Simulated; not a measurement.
# Se6Tl6B2, r2SCAN: a self-consistent calculation at fixed positions

Program: an electronic-structure code (development build), plane waves with its own PAW datasets. The cell is a slab in vacuum. It was generated, and needn't be a real material.

## Input

Lengths are in Å, energies in eV and positions fractional. Keys for the starting density, mixing and convergence are left out.

```yaml
crystal:
  lattice:
    - [6.833979, 0.0, 0.0]
    - [-0.038208, -10.10244, 0.0]
    - [0.0, 0.0, 22.07177035]
  atoms:
    - { symbol: Se, position: [0.398271, 0.253155, 0.49494921] }
    - { symbol: Se, position: [0.534974, 0.752977, 0.39762961] }
    - { symbol: Se, position: [0.162746, 0.083507, 0.3856555] }
    - { symbol: Se, position: [0.780095, 0.582701, 0.50751106] }
    - { symbol: Se, position: [0.779204, 0.921566, 0.51244321] }
    - { symbol: Se, position: [0.170117, 0.41541, 0.38510731] }
    - { symbol: Tl, position: [0.267285, 0.556106, 0.50526247] }
    - { symbol: Tl, position: [0.661858, 0.055264, 0.38737373] }
    - { symbol: Tl, position: [0.661937, 0.441359, 0.38948662] }
    - { symbol: Tl, position: [0.281786, 0.936717, 0.50298674] }
    - { symbol: Tl, position: [0.918011, 0.25486, 0.52268204] }
    - { symbol: Tl, position: [0.913485, 0.752633, 0.6148927] }
    - { symbol: B, position: [0.232934, 0.252612, 0.42109555] }
    - { symbol: B, position: [0.694569, 0.751003, 0.46968285] }
kpoints:
  mp_grid: { grid: [3, 2, 1], shift: [0.5, 0.5, 0.0] }
magnetization:
  spin_polarized: false
scf:
  occupations: { method: fermi_dirac }
  lower_state_search: "off"
hamiltonian:
  pseudopotentials: { kind: paw }
  xc: r2scan
efield:
  axis: 3
  dipole_correction: true
basis:
  ecutwfc: 500
```

## Result

- Free energy: -101936.9700 eV per cell, -7281.2121 eV per atom (its zero depends on the PAW datasets)
- Energy extrapolated to zero smearing: -101936.9694 eV per cell
- Valence electrons: 180
- k-points at the start of the run: 3
- Spin: not polarised

Electrons near each atom are the smooth valence density's integral over a sphere (radii in Å: Se 1.40, Tl 1.40, B 1.15). The spheres may overlap, only waves up to 11 Å⁻¹ are summed, and the values aren't ionic charges.

| Atom | Electrons |
|---|---|
| Se 1 | 15.12 |
| Se 2 | 15.12 |
| Se 3 | 15.13 |
| Se 4 | 15.14 |
| Se 5 | 15.09 |
| Se 6 | 15.19 |
| Tl 7 | 11.16 |
| Tl 8 | 11.14 |
| Tl 9 | 11.14 |
| Tl 10 | 11.15 |
| Tl 11 | 11.10 |
| Tl 12 | 11.16 |
| B 13 | 3.11 |
| B 14 | 2.88 |

Long-wave Fourier components of the smooth valence density, as the integral over the cell of the density times exp(-iG·r), in electrons:

| h k l | d, Å | Re | Im |
|---|---|---|---|
| 0 0 1 | 22.072 | -157 | -36.6 |
| 0 0 2 | 11.036 | 101 | 53.5 |
| 0 1 0 | 10.102 | -0.06 | -0.16 |
| 0 1 1 | 9.186 | -14.7 | 0.03 |
| 0 1 -1 | 9.186 | 15.3 | -0.02 |
| 0 1 2 | 7.452 | 20.3 | 0.04 |
| 0 1 -2 | 7.452 | -21.9 | 0.46 |
| 0 0 3 | 7.357 | -40.0 | -42.3 |
| 1 0 0 | 6.834 | -2.51 | 5.71 |
| 1 0 1 | 6.528 | -6.47 | 8.87 |
| 1 0 -1 | 6.528 | 12.7 | -20.2 |
| 0 1 3 | 5.947 | -14.0 | 0.44 |
| 0 1 -3 | 5.947 | 16.5 | -0.72 |
| 1 0 2 | 5.810 | 10.6 | -17.5 |

This state isn't known to be the ground state.
